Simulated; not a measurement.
# Ru2As4, PBEsol: a self-consistent calculation at fixed positions

Program: an electronic-structure code (development build), plane waves with its own PAW datasets. The cell is strained, with displaced atoms. It was generated, and needn't be a real material.

## Input

Lengths are in Å, energies in eV and positions fractional. Keys for the starting density, mixing and convergence are left out.

```yaml
crystal:
  lattice:
    - [5.637344, 0.044323, 0.007797]
    - [0.050492, 6.249038, -0.061196]
    - [0.004264, -0.029378, 2.973258]
  atoms:
    - { symbol: Ru, position: [0.00072, 0.993796, 0.99742] }
    - { symbol: Ru, position: [0.482301, 0.496328, 0.481478] }
    - { symbol: As, position: [0.165619, 0.368436, 0.994007] }
    - { symbol: As, position: [0.844745, 0.627336, 0.996874] }
    - { symbol: As, position: [0.675805, 0.137322, 0.505796] }
    - { symbol: As, position: [0.312434, 0.867986, 0.513214] }
kpoints:
  mp_grid: { grid: [3, 3, 6], shift: [0.0, 0.0, 0.0] }
magnetization:
  spin_polarized: false
scf:
  occupations: { method: fermi_dirac }
  lower_state_search: "off"
hamiltonian:
  pseudopotentials: { kind: paw }
  xc: pbesol
basis:
  ecutwfc: 420
```

## Result

- Free energy: -30887.1002 eV per cell, -5147.8500 eV per atom (its zero depends on the PAW datasets)
- Energy extrapolated to zero smearing: -30887.0875 eV per cell
- Valence electrons: 92
- k-points at the start of the run: 28
- Spin: not polarised

Electrons near each atom are the smooth valence density's integral over a sphere (radii in Å: Ru 1.40, As 1.40). The spheres may overlap, only waves up to 11 Å⁻¹ are summed, and the values aren't ionic charges.

| Atom | Electrons |
|---|---|
| Ru 1 | 15.44 |
| Ru 2 | 15.29 |
| As 3 | 14.28 |
| As 4 | 14.13 |
| As 5 | 14.13 |
| As 6 | 14.25 |

Long-wave Fourier components of the smooth valence density, as its integral over the cell times exp(-iG·r), in electrons:

| h k l | d, Å | Re | Im |
|---|---|---|---|
| 0 1 0 | 6.247 | -0.64 | -0.31 |
| 1 0 0 | 5.637 | 3.14 | -2.47 |
| 1 1 0 | 4.219 | 10.6 | 2.72 |
| 1 -1 0 | 4.152 | 7.42 | -0.94 |
| 0 2 0 | 3.124 | 16.2 | 1.34 |
| 0 0 1 | 2.973 | 0.10 | 0.80 |
| 2 0 0 | 2.818 | -2.85 | 1.53 |
| 1 2 0 | 2.751 | 33.3 | -0.79 |
| 1 -2 0 | 2.714 | -32.0 | -1.45 |
| 0 1 -1 | 2.705 | -7.55 | -0.94 |
| 0 1 1 | 2.664 | -8.00 | 2.11 |
| 1 0 1 | 2.633 | 34.7 | 1.82 |
| 1 0 -1 | 2.626 | 33.7 | -0.11 |
| 2 1 0 | 2.585 | -24.2 | -2.49 |

This state isn't known to be the ground state.
